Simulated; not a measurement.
# Li2SmBi2, PBE: a self-consistent calculation at fixed positions

Program: an electronic-structure code (development build), plane waves with its own PAW datasets. The cell is a crystal's, with a point defect. It was generated, and needn't be a real material.

## Input

Lengths are in Å, energies in eV and positions fractional. Keys for the starting density, mixing and convergence are left out.

```yaml
crystal:
  lattice:
    - [2.246075, 4.019685, 0.016427]
    - [-2.260106, 4.027786, 0.016509]
    - [-0.00013, 0.030173, 7.309819]
  atoms:
    - { symbol: Li, position: [0.641787, 0.673788, 0.377933] }
    - { symbol: Li, position: [0.026406, 0.004089, 0.498993] }
    - { symbol: Sm, position: [0.973865, 0.975775, 0.000402] }
    - { symbol: Bi, position: [0.312069, 0.351353, 0.238562] }
    - { symbol: Bi, position: [0.636433, 0.6953, 0.73833] }
kpoints:
  mp_grid: { grid: [5, 5, 3], shift: [0.5, 0.0, 0.0] }
magnetization:
  spin_polarized: false
scf:
  occupations: { method: fermi_dirac }
  lower_state_search: "off"
hamiltonian:
  pseudopotentials: { kind: paw }
  xc: pbe
basis:
  ecutwfc: 420
```

## Result

- Free energy: -33445.0709 eV per cell, -6689.0142 eV per atom (its zero depends on the PAW datasets)
- Energy extrapolated to zero smearing: -33444.6768 eV per cell
- Valence electrons: 52
- k-points at the start of the run: 38
- Spin: not polarised

Electrons near each atom are the smooth valence density's integral over a sphere (radii in Å: Li 1.40, Sm 1.40, Bi 1.40). The spheres may overlap, only waves up to 11 Å⁻¹ are summed, and the values aren't ionic charges.

| Atom | Electrons |
|---|---|
| Li 1 | 2.83 |
| Li 2 | 2.53 |
| Sm 3 | 13.69 |
| Bi 4 | 13.02 |
| Bi 5 | 12.94 |

Long-wave Fourier components of the smooth valence density, as its integral over the cell times exp(-iG·r), in electrons:

| h k l | d, Å | Re | Im |
|---|---|---|---|
| 0 0 1 | 7.310 | 9.46 | -1.88 |
| 1 1 0 | 4.024 | 1.18 | 0.91 |
| 0 1 0 | 3.938 | 2.28 | 4.87 |
| 1 0 0 | 3.926 | 0.83 | 1.31 |
| 0 0 2 | 3.655 | -6.63 | -0.77 |
| 1 1 1 | 3.537 | 22.8 | 6.76 |
| 1 1 -1 | 3.513 | -6.59 | 5.21 |
| 0 1 1 | 3.473 | -6.44 | 2.07 |
| 1 0 1 | 3.464 | -5.37 | -1.95 |
| 0 1 -1 | 3.461 | 22.8 | -3.82 |
| 1 0 -1 | 3.453 | 22.9 | 1.38 |
| 1 1 2 | 2.716 | 17.7 | 2.37 |
| 1 1 -2 | 2.694 | 14.3 | 1.82 |
| 0 1 2 | 2.684 | 14.2 | 0.43 |

This state isn't known to be the ground state.
